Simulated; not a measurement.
# YIr2Si2, LDA: a self-consistent calculation at fixed positions

Program: an electronic-structure code (development build), plane waves with its own PAW datasets. The cell matches entry 1538248 of the Crystallography Open Database, at 1.030 times its volume per atom.

## Input

Lengths are in Å, energies in eV and positions fractional. Keys for the starting density, mixing and convergence are left out.

```yaml
crystal:
  lattice:
    - [-2.04490731, 2.04490731, 5.0011869]
    - [2.04490731, -2.04490731, 5.0011869]
    - [2.04490731, 2.04490731, -5.0011869]
  atoms:
    - { symbol: "Y", position: [0.0, 0.0, 0.0] }
    - { symbol: Ir, position: [0.75, 0.25, 0.5] }
    - { symbol: Ir, position: [0.25, 0.75, 0.5] }
    - { symbol: Si, position: [0.375, 0.375, 0.0] }
    - { symbol: Si, position: [0.625, 0.625, 0.0] }
kpoints:
  mp_grid: { grid: [5, 5, 6], shift: [0.0, 0.0, 0.0] }
magnetization:
  spin_polarized: false
scf:
  occupations: { method: cold, width: 0.0659 }
  lower_state_search: "off"
hamiltonian:
  pseudopotentials: { kind: paw }
  xc: lda
basis:
  ecutwfc: 420
```

## Result

- Free energy: -28295.1947 eV per cell, -5659.0389 eV per atom (its zero depends on the PAW datasets)
- Energy extrapolated to zero smearing: -28295.1947 eV per cell
- Valence electrons: 53
- k-points at the start of the run: 48
- Spin: not polarised

Electrons near each atom are the smooth valence density's integral over a sphere (radii in Å: Y 1.40, Ir 1.40, Si 1.40). The spheres may overlap, only waves up to 11 Å⁻¹ are summed, and the values aren't ionic charges.

| Atom | Electrons |
|---|---|
| Y 1 | 8.86 |
| Ir 2 | 16.28 |
| Ir 3 | 16.28 |
| Si 4 | 4.02 |
| Si 5 | 4.02 |

Long-wave Fourier components of the smooth valence density, as its integral over the cell times exp(-iG·r), in electrons:

| h k l | d, Å | Re | Im |
|---|---|---|---|
| 1 1 -1 | 5.001 | -19.7 | 0.00 |
| 0 1 0 | 3.786 | 4.07 | 0.00 |
| 0 1 -1 | 3.786 | 4.07 | 0.00 |
| 1 0 0 | 3.786 | 4.07 | 0.00 |
| 1 0 -1 | 3.786 | 4.07 | 0.00 |
| 0 0 1 | 2.892 | -12.3 | 0.00 |
| 1 -1 0 | 2.892 | -12.3 | 0.00 |
| 1 2 -2 | 2.584 | 5.23 | 0.00 |
| 1 2 -1 | 2.584 | 5.23 | 0.00 |
| 2 1 -2 | 2.584 | 5.23 | 0.00 |
| 2 1 -1 | 2.584 | 5.23 | 0.00 |
| 0 2 -1 | 2.503 | 20.2 | 0.00 |
| 1 1 0 | 2.503 | 20.2 | 0.00 |
| 1 1 -2 | 2.503 | 20.2 | 0.00 |

This state isn't known to be the ground state.
